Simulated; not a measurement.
# La3Sn7Co2, PBEsol: a self-consistent calculation at fixed positions

Program: an electronic-structure code (development build), plane waves with its own PAW datasets. The cell matches entry 1524263 of the Crystallography Open Database, at 1.008 times its volume per atom.

## Input

Lengths are in Å, energies in eV and positions fractional. Keys for the starting density, mixing and convergence are left out.

```yaml
crystal:
  lattice:
    - [4.601387, 0.0, 0.0]
    - [2.300694, -13.834236, 0.0]
    - [0.0, 0.0, -4.611412]
  atoms:
    - { symbol: La, position: [0.1845, 0.631, 0.0] }
    - { symbol: La, position: [0.8155, 0.369, 0.0] }
    - { symbol: Sn, position: [0.0907, 0.8186, 0.5] }
    - { symbol: Sn, position: [0.9093, 0.1814, 0.5] }
    - { symbol: La, position: [0.5, 0.0, 0.5] }
    - { symbol: Sn, position: [0.0, 0.0, 0.0] }
    - { symbol: Sn, position: [0.2822, 0.4356, 0.5] }
    - { symbol: Sn, position: [0.7178, 0.5644, 0.5] }
    - { symbol: Sn, position: [0.4095, 0.181, 0.0] }
    - { symbol: Sn, position: [0.5905, 0.819, 0.0] }
    - { symbol: Co, position: [0.3717, 0.2566, 0.5] }
    - { symbol: Co, position: [0.6283, 0.7434, 0.5] }
kpoints:
  mp_grid: { grid: [4, 2, 4], shift: [0.5, 0.0, 0.0] }
magnetization:
  spin_polarized: false
scf:
  occupations: { method: fermi_dirac }
  lower_state_search: "off"
hamiltonian:
  pseudopotentials: { kind: paw }
  xc: pbesol
basis:
  ecutwfc: 420
```

## Result

- Free energy: -70325.7404 eV per cell, -5860.4784 eV per atom (its zero depends on the PAW datasets)
- Energy extrapolated to zero smearing: -70325.6029 eV per cell
- Valence electrons: 165
- k-points at the start of the run: 12
- Spin: not polarised

Electrons near each atom are the smooth valence density's integral over a sphere (radii in Å: La 1.40, Sn 1.40, Co 1.39). The spheres may overlap, only waves up to 11 Å⁻¹ are summed, and the values aren't ionic charges.

| Atom | Electrons |
|---|---|
| La 1 | 8.17 |
| La 2 | 8.17 |
| Sn 3 | 12.36 |
| Sn 4 | 12.36 |
| La 5 | 8.27 |
| Sn 6 | 12.26 |
| Sn 7 | 12.41 |
| Sn 8 | 12.41 |
| Sn 9 | 12.35 |
| Sn 10 | 12.35 |
| Co 11 | 16.87 |
| Co 12 | 16.87 |

Long-wave Fourier components of the smooth valence density, as its integral over the cell times exp(-iG·r), in electrons:

| h k l | d, Å | Re | Im |
|---|---|---|---|
| 0 1 0 | 13.834 | 6.23 | 0.00 |
| 0 2 0 | 6.917 | -27.0 | 0.00 |
| 0 3 0 | 4.611 | -17.1 | 0.00 |
| 0 0 1 | 4.611 | -33.8 | 0.00 |
| 1 0 0 | 4.539 | -15.6 | 0.00 |
| 1 1 0 | 4.539 | -15.6 | 0.00 |
| 0 1 1 | 4.375 | 15.8 | 0.00 |
| 0 1 -1 | 4.375 | 15.8 | 0.00 |
| 1 2 0 | 4.117 | 25.8 | 0.00 |
| 1 -1 0 | 4.117 | 25.8 | 0.00 |
| 0 2 1 | 3.837 | 18.0 | 0.00 |
| 0 2 -1 | 3.837 | 18.0 | 0.00 |
| 1 3 0 | 3.538 | 14.5 | 0.00 |
| 1 -2 0 | 3.538 | 14.5 | 0.00 |

This state isn't known to be the ground state.
